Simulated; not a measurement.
# Pd2Si2Rb, PBEsol with spin-orbit coupling: a self-consistent calculation at fixed positions

Program: an electronic-structure code (development build), plane waves with its own PAW datasets. The cell is a known structure type with other elements put in, then strained and with its atoms displaced. It was generated, and needn't be a real material.

## Input

Lengths are in Å, energies in eV and positions fractional. Keys for the starting density, mixing and convergence are left out.

```yaml
crystal:
  lattice:
    - [0.062723, 4.38587, 0.067593]
    - [4.217112, 0.062723, 0.053004]
    - [2.077128, 2.144224, -5.065466]
  atoms:
    - { symbol: Pd, position: [0.725349, 0.256548, 0.496237], spin: 1, spin_axis: [0.35327, 0.36468, -0.86151] }
    - { symbol: Pd, position: [0.273117, 0.763065, 0.491317], spin: 1, spin_axis: [0.35327, 0.36468, -0.86151] }
    - { symbol: Si, position: [0.375867, 0.391476, 0.274082] }
    - { symbol: Si, position: [0.635469, 0.611429, 0.720677] }
    - { symbol: Rb, position: [0.983929, 0.015521, 0.995922] }
kpoints:
  mp_grid: { grid: [5, 5, 4], shift: [0.0, 0.5, 0.0] }
magnetization:
  noncollinear: true
  spin_orbit: true
scf:
  occupations: { method: fermi_dirac }
hamiltonian:
  pseudopotentials: { kind: paw_fr }
  xc: pbesol
basis:
  ecutwfc: 420
```

## Result

- Free energy: -18278.9253 eV per cell, -3655.7851 eV per atom (its zero depends on the PAW datasets)
- Energy extrapolated to zero smearing: -18278.8910 eV per cell
- Valence electrons: 53
- k-points at the start of the run: 100
- Spin: spinor wavefunctions, with every site's spin moment under 0.01 μB

Electrons near each atom are the smooth valence density's integral over a sphere (radii in Å: Pd 1.40, Si 1.40, Rb 1.40). The spheres may overlap, only waves up to 11 Å⁻¹ are summed, and the values aren't ionic charges.

| Atom | Electrons |
|---|---|
| Pd 1 | 17.57 |
| Pd 2 | 17.54 |
| Si 3 | 3.59 |
| Si 4 | 3.53 |
| Rb 5 | 7.58 |

Long-wave Fourier components of the smooth valence density, as its integral over the cell times exp(-iG·r), in electrons:

| h k l | d, Å | Re | Im |
|---|---|---|---|
| 0 0 1 | 5.123 | -24.9 | -1.04 |
| 1 0 0 | 4.075 | -1.27 | 0.65 |
| 1 0 1 | 3.986 | 7.01 | 0.92 |
| 0 1 0 | 3.932 | 3.19 | -0.55 |
| 0 1 1 | 3.865 | 3.55 | -0.40 |
| 1 1 1 | 3.082 | -17.0 | 0.47 |
| 1 -1 0 | 2.995 | -16.8 | -0.79 |
| 1 0 -1 | 2.735 | 8.48 | 0.08 |
| 1 1 0 | 2.688 | 24.4 | -1.17 |
| 0 1 -1 | 2.685 | 3.86 | -0.39 |
| 1 0 2 | 2.655 | 2.16 | 0.31 |
| 0 1 2 | 2.623 | 4.33 | -0.13 |
| 1 1 2 | 2.597 | 23.1 | 0.62 |
| 1 -1 -1 | 2.590 | 23.1 | 1.15 |

This state isn't known to be the ground state.
